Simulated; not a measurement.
# O2Cd2Br6, a composed functional: a self-consistent calculation at fixed positions

Program: an electronic-structure code (development build), plane waves with its own PAW datasets. The cell is a known structure type with other elements put in, at an estimated volume, with no exact symmetry. It was generated, and needn't be a real material.

## Input

Lengths are in Å, energies in eV and positions fractional. Keys for the starting density, mixing and convergence are left out.

```yaml
crystal:
  lattice:
    - [-0.08328952, 3.91783066, -0.04797398]
    - [8.30127176, -2.14084526, 0.04445797]
    - [3.63979637, 0.02531886, -8.48989518]
  atoms:
    - { symbol: O, position: [0.761021, 0.473686, 0.573524] }
    - { symbol: O, position: [0.176802, 0.538219, 0.420677] }
    - { symbol: Cd, position: [0.205198, 0.381641, 0.697978] }
    - { symbol: Cd, position: [0.726644, 0.613549, 0.276808] }
    - { symbol: Br, position: [0.44271, 0.641473, 0.724607] }
    - { symbol: Br, position: [0.629852, 0.349967, 0.230385] }
    - { symbol: Br, position: [0.619597, 0.224259, 0.934028] }
    - { symbol: Br, position: [0.38596, 0.785384, 0.05577] }
    - { symbol: Br, position: [0.017968, 0.066557, 0.650196] }
    - { symbol: Br, position: [0.967004, 0.906557, 0.360047] }
kpoints:
  mp_grid: { grid: [5, 3, 2], shift: [0.5, 0.0, 0.5] }
magnetization:
  spin_polarized: false
scf:
  occupations: { method: fermi_dirac, width: 0.0348 }
  lower_state_search: "off"
hamiltonian:
  pseudopotentials: { kind: paw }
  xc: { exchange: rpbe, correlation: lda }
basis:
  ecutwfc: 420
```

## Result

- Free energy: -34757.4636 eV per cell, -3475.7464 eV per atom (its zero depends on the PAW datasets)
- Energy extrapolated to zero smearing: -34757.4134 eV per cell
- Valence electrons: 94
- k-points at the start of the run: 15
- Spin: not polarised

Electrons near each atom are the smooth valence density's integral over a sphere (radii in Å: O 0.95, Cd 1.40, Br 1.40). The spheres may overlap, only waves up to 11 Å⁻¹ are summed, and the values aren't ionic charges.

| Atom | Electrons |
|---|---|
| O 1 | 5.40 |
| O 2 | 5.39 |
| Cd 3 | 18.85 |
| Cd 4 | 18.73 |
| Br 5 | 6.09 |
| Br 6 | 6.02 |
| Br 7 | 5.94 |
| Br 8 | 5.98 |
| Br 9 | 5.88 |
| Br 10 | 5.86 |

Long-wave Fourier components of the smooth valence density, as its integral over the cell times exp(-iG·r), in electrons:

| h k l | d, Å | Re | Im |
|---|---|---|---|
| 0 0 1 | 8.497 | -15.8 | -0.34 |
| 0 1 0 | 7.593 | -33.2 | 0.63 |
| 0 1 1 | 7.247 | 36.6 | 1.02 |
| 0 1 -1 | 4.803 | -10.1 | -1.27 |
| 0 1 2 | 4.544 | 10.3 | 3.94 |
| 0 0 2 | 4.248 | -26.2 | -6.16 |
| 0 2 1 | 4.120 | -36.1 | -0.56 |
| 1 -1 0 | 3.836 | 15.7 | 2.22 |
| 0 2 0 | 3.796 | 7.26 | 0.46 |
| 1 0 0 | 3.746 | 0.08 | 2.84 |
| 0 2 2 | 3.624 | 10.3 | 1.47 |
| 1 -1 -1 | 3.599 | 15.4 | -0.56 |
| 1 0 1 | 3.591 | 14.3 | 6.29 |
| 1 -1 1 | 3.402 | -34.1 | -4.31 |

This state isn't known to be the ground state.
